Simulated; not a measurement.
# Al6Si4Tb4, PBE: a self-consistent calculation at fixed positions

Program: an electronic-structure code (development build), plane waves with its own PAW datasets. The cell is strained, with displaced atoms. It was generated, and needn't be a real material.

## Input

Lengths are in Å, energies in eV and positions fractional. Keys for the starting density, mixing and convergence are left out.

```yaml
crystal:
  lattice:
    - [-1.319428, 4.101819, 6.567147]
    - [5.183096, -2.052864, -0.017488]
    - [1.306964, 4.078219, -6.554886]
  atoms:
    - { symbol: Al, position: [0.01441, 0.021567, 0.016206] }
    - { symbol: Al, position: [0.508164, 0.9754, 0.500512] }
    - { symbol: Al, position: [0.228451, 0.6143, 0.089953] }
    - { symbol: Al, position: [0.715404, 0.597779, 0.589397] }
    - { symbol: Al, position: [0.29395, 0.396071, 0.420426] }
    - { symbol: Al, position: [0.76442, 0.395034, 0.906491] }
    - { symbol: Si, position: [0.36735, 0.201582, 0.728364] }
    - { symbol: Si, position: [0.870919, 0.205467, 0.224964] }
    - { symbol: Si, position: [0.11918, 0.807316, 0.766007] }
    - { symbol: Si, position: [0.626137, 0.798027, 0.258673] }
    - { symbol: Tb, position: [0.449724, 0.236087, 0.148785] }
    - { symbol: Tb, position: [0.966611, 0.235473, 0.646441] }
    - { symbol: Tb, position: [0.016424, 0.738785, 0.334141] }
    - { symbol: Tb, position: [0.509662, 0.730791, 0.847247] }
kpoints:
  mp_grid: { grid: [3, 4, 3], shift: [0.5, 0.0, 0.5] }
magnetization:
  spin_polarized: false
scf:
  occupations: { method: fermi_dirac }
  lower_state_search: "off"
hamiltonian:
  pseudopotentials: { kind: paw }
  xc: pbe
basis:
  ecutwfc: 420
```

## Result

- Free energy: -45529.5221 eV per cell, -3252.1087 eV per atom (its zero depends on the PAW datasets)
- Energy extrapolated to zero smearing: -45527.8970 eV per cell
- Valence electrons: 110
- k-points at the start of the run: 19
- Spin: not polarised

Electrons near each atom are the smooth valence density's integral over a sphere (radii in Å: Al 1.40, Si 1.40, Tb 1.40). The spheres may overlap, only waves up to 11 Å⁻¹ are summed, and the values aren't ionic charges.

| Atom | Electrons |
|---|---|
| Al 1 | 2.03 |
| Al 2 | 2.00 |
| Al 3 | 2.08 |
| Al 4 | 2.08 |
| Al 5 | 2.10 |
| Al 6 | 2.08 |
| Si 7 | 3.44 |
| Si 8 | 3.39 |
| Si 9 | 3.39 |
| Si 10 | 3.42 |
| Tb 11 | 16.97 |
| Tb 12 | 16.94 |
| Tb 13 | 16.95 |
| Tb 14 | 16.97 |

Long-wave Fourier components of the smooth valence density, as its integral over the cell times exp(-iG·r), in electrons:

| h k l | d, Å | Re | Im |
|---|---|---|---|
| 0 0 1 | 6.777 | 1.08 | -0.97 |
| 1 0 -1 | 6.557 | -25.9 | -1.50 |
| 1 0 0 | 6.369 | -0.04 | -2.42 |
| 1 -1 0 | 5.133 | 2.31 | 0.32 |
| 0 1 0 | 5.076 | 0.91 | -0.05 |
| 0 1 -1 | 4.611 | -1.11 | 1.56 |
| 1 -1 -1 | 4.467 | 42.4 | -2.34 |
| 1 0 -2 | 3.910 | -1.15 | 2.40 |
| 1 -1 1 | 3.797 | -31.5 | -1.11 |
| 1 0 1 | 3.791 | -31.6 | -4.82 |
| 1 1 -1 | 3.676 | -42.3 | -7.22 |
| 2 0 -1 | 3.675 | -1.30 | 1.04 |
| 0 1 1 | 3.673 | 0.28 | 0.35 |
| 2 -1 -1 | 3.642 | -0.14 | -4.32 |

This state isn't known to be the ground state.
